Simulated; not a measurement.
# Ba4Ge2Ti2N2, a composed functional: a self-consistent calculation at fixed positions

Program: an electronic-structure code (development build), plane waves with its own PAW datasets. The cell is a known structure type with other elements put in, at an estimated volume. It was generated, and needn't be a real material.

## Input

Lengths are in Å, energies in eV and positions fractional. Keys for the starting density, mixing and convergence are left out.

```yaml
crystal:
  lattice:
    - [7.17944537, 0.0, 0.0]
    - [0.0, 4.16960471, 0.0]
    - [-2.98344615, 0.0, 8.72885446]
  atoms:
    - { symbol: Ba, position: [0.7962, 0.25, 0.0384] }
    - { symbol: Ba, position: [0.2038, 0.75, 0.9616] }
    - { symbol: Ba, position: [0.8108, 0.25, 0.6173] }
    - { symbol: Ba, position: [0.1892, 0.75, 0.3827] }
    - { symbol: Ge, position: [0.3403, 0.25, 0.7034] }
    - { symbol: Ge, position: [0.6597, 0.75, 0.2966] }
    - { symbol: Ti, position: [0.4609, 0.25, 0.2464] }
    - { symbol: Ti, position: [0.5391, 0.75, 0.7536] }
    - { symbol: "N", position: [0.185, 0.25, 0.174] }
    - { symbol: "N", position: [0.815, 0.75, 0.826] }
kpoints:
  mp_grid: { grid: [3, 4, 2], shift: [0.5, 0.5, 0.0] }
magnetization:
  spin_polarized: false
scf:
  occupations: { method: fermi_dirac }
  lower_state_search: "off"
hamiltonian:
  pseudopotentials: { kind: paw }
  xc: { exchange: { rpbe: 0.59, pbe: 0.41 }, correlation: pbe }
basis:
  ecutwfc: 420
```

## Result

- Free energy: -38196.9147 eV per cell, -3819.6915 eV per atom (its zero depends on the PAW datasets)
- Energy extrapolated to zero smearing: -38196.8115 eV per cell
- Valence electrons: 102
- k-points at the start of the run: 8
- Spin: not polarised

Electrons near each atom are the smooth valence density's integral over a sphere (radii in Å: Ba 1.40, Ge 1.40, Ti 1.40, N 1.02). The spheres may overlap, only waves up to 11 Å⁻¹ are summed, and the values aren't ionic charges.

| Atom | Electrons |
|---|---|
| Ba 1 | 7.42 |
| Ba 2 | 7.42 |
| Ba 3 | 7.40 |
| Ba 4 | 7.40 |
| Ge 5 | 13.09 |
| Ge 6 | 13.09 |
| Ti 7 | 11.26 |
| Ti 8 | 11.26 |
| N 9 | 4.82 |
| N 10 | 4.82 |

Long-wave Fourier components of the smooth valence density, as its integral over the cell times exp(-iG·r), in electrons:

| h k l | d, Å | Re | Im |
|---|---|---|---|
| 0 0 1 | 8.729 | 1.24 | 0.00 |
| 1 0 0 | 6.794 | -20.7 | 0.00 |
| 1 0 -1 | 6.471 | 3.40 | 0.00 |
| 1 0 1 | 4.678 | 7.54 | 0.00 |
| 1 0 -2 | 4.371 | 31.6 | 0.00 |
| 0 0 2 | 4.364 | -31.6 | 0.00 |
| 0 1 1 | 3.762 | 0.95 | 0.00 |
| 0 1 -1 | 3.762 | -0.95 | 0.00 |
| 2 0 -1 | 3.581 | 17.0 | 0.00 |
| 1 1 0 | 3.554 | -12.2 | 0.00 |
| 1 -1 0 | 3.554 | 12.2 | 0.00 |
| 1 1 -1 | 3.505 | 0.40 | 0.00 |
| 1 -1 -1 | 3.505 | -0.40 | 0.00 |
| 2 0 0 | 3.397 | -13.4 | 0.00 |

This state isn't known to be the ground state.
